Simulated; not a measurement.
# DyBr6LiCs2, PBE: a self-consistent calculation at fixed positions

Program: an electronic-structure code (development build), plane waves with its own PAW datasets. The cell is a known structure type with other elements put in, at an estimated volume. It was generated, and needn't be a real material.

## Input

Lengths are in Å, energies in eV and positions fractional. Keys for the starting density, mixing and convergence are left out.

```yaml
crystal:
  lattice:
    - [0.0, 7.67424385, 0.0]
    - [7.67424385, 0.0, 0.0]
    - [3.83712193, 3.83712193, -5.49826299]
  atoms:
    - { symbol: Dy, position: [0.0, 0.0, 0.0] }
    - { symbol: Br, position: [0.2501, 0.2501, 0.4998] }
    - { symbol: Br, position: [0.7499, 0.7499, 0.5002] }
    - { symbol: Li, position: [0.5, 0.5, 0.0] }
    - { symbol: Br, position: [0.2507, 0.2507, 0.0] }
    - { symbol: Br, position: [0.2507, 0.7493, 0.0] }
    - { symbol: Br, position: [0.7493, 0.7493, 0.0] }
    - { symbol: Br, position: [0.7493, 0.2507, 0.0] }
    - { symbol: Cs, position: [0.75, 0.25, 0.5] }
    - { symbol: Cs, position: [0.25, 0.75, 0.5] }
kpoints:
  mp_grid: { grid: [3, 3, 4], shift: [0.5, 0.5, 0.0] }
magnetization:
  spin_polarized: true
scf:
  occupations: { method: fermi_dirac }
hamiltonian:
  pseudopotentials: { kind: paw }
  xc: pbe
basis:
  ecutwfc: 420
```

## Result

- Free energy: -38868.5997 eV per cell, -3886.8600 eV per atom (its zero depends on the PAW datasets)
- Energy extrapolated to zero smearing: -38868.5038 eV per cell
- Valence electrons: 83
- k-points at the start of the run: 14
- Spin: collinear
- Total spin moment of the cell: about 5.0 μB

Electrons near each atom are the smooth valence density's integral over a sphere (radii in Å: Dy 1.40, Br 1.40, Li 1.40, Cs 1.40). The spheres may overlap, only waves up to 11 Å⁻¹ are summed, and the values aren't ionic charges. The spin moments are the program's own, from other spheres that don't overlap.

| Atom | Electrons | Spin moment, μB |
|---|---|---|
| Dy 1 | 17.81 | 4.83 |
| Br 2 | 6.14 | 0.01 |
| Br 3 | 6.14 | 0.01 |
| Li 4 | 2.54 | 0.00 |
| Br 5 | 6.14 | 0.02 |
| Br 6 | 6.14 | 0.02 |
| Br 7 | 6.14 | 0.02 |
| Br 8 | 6.14 | 0.02 |
| Cs 9 | 6.68 | 0.00 |
| Cs 10 | 6.68 | 0.00 |

Long-wave Fourier components of the smooth valence density, as its integral over the cell times exp(-iG·r), in electrons:

| h k l | d, Å | Re | Im |
|---|---|---|---|
| 0 1 0 | 6.293 | 14.8 | 0.00 |
| 1 0 0 | 6.293 | 14.8 | 0.00 |
| 0 1 1 | 6.293 | 14.8 | 0.00 |
| 1 0 1 | 6.293 | 14.8 | 0.00 |
| 0 0 1 | 5.498 | 17.6 | 0.00 |
| 1 1 1 | 5.426 | 17.6 | 0.00 |
| 1 -1 0 | 5.426 | 17.6 | 0.00 |
| 1 1 0 | 3.862 | 17.1 | 0.00 |
| 1 1 2 | 3.862 | 17.1 | 0.00 |
| 1 -1 1 | 3.862 | 17.1 | 0.00 |
| 1 -1 -1 | 3.862 | 17.1 | 0.00 |
| 0 2 1 | 3.837 | 17.1 | 0.00 |
| 2 0 1 | 3.837 | 17.1 | 0.00 |
| 0 1 -1 | 3.308 | 11.4 | 0.00 |

This state isn't known to be the ground state. An open f shell has many self-consistent states, and a run often ends in a higher one.
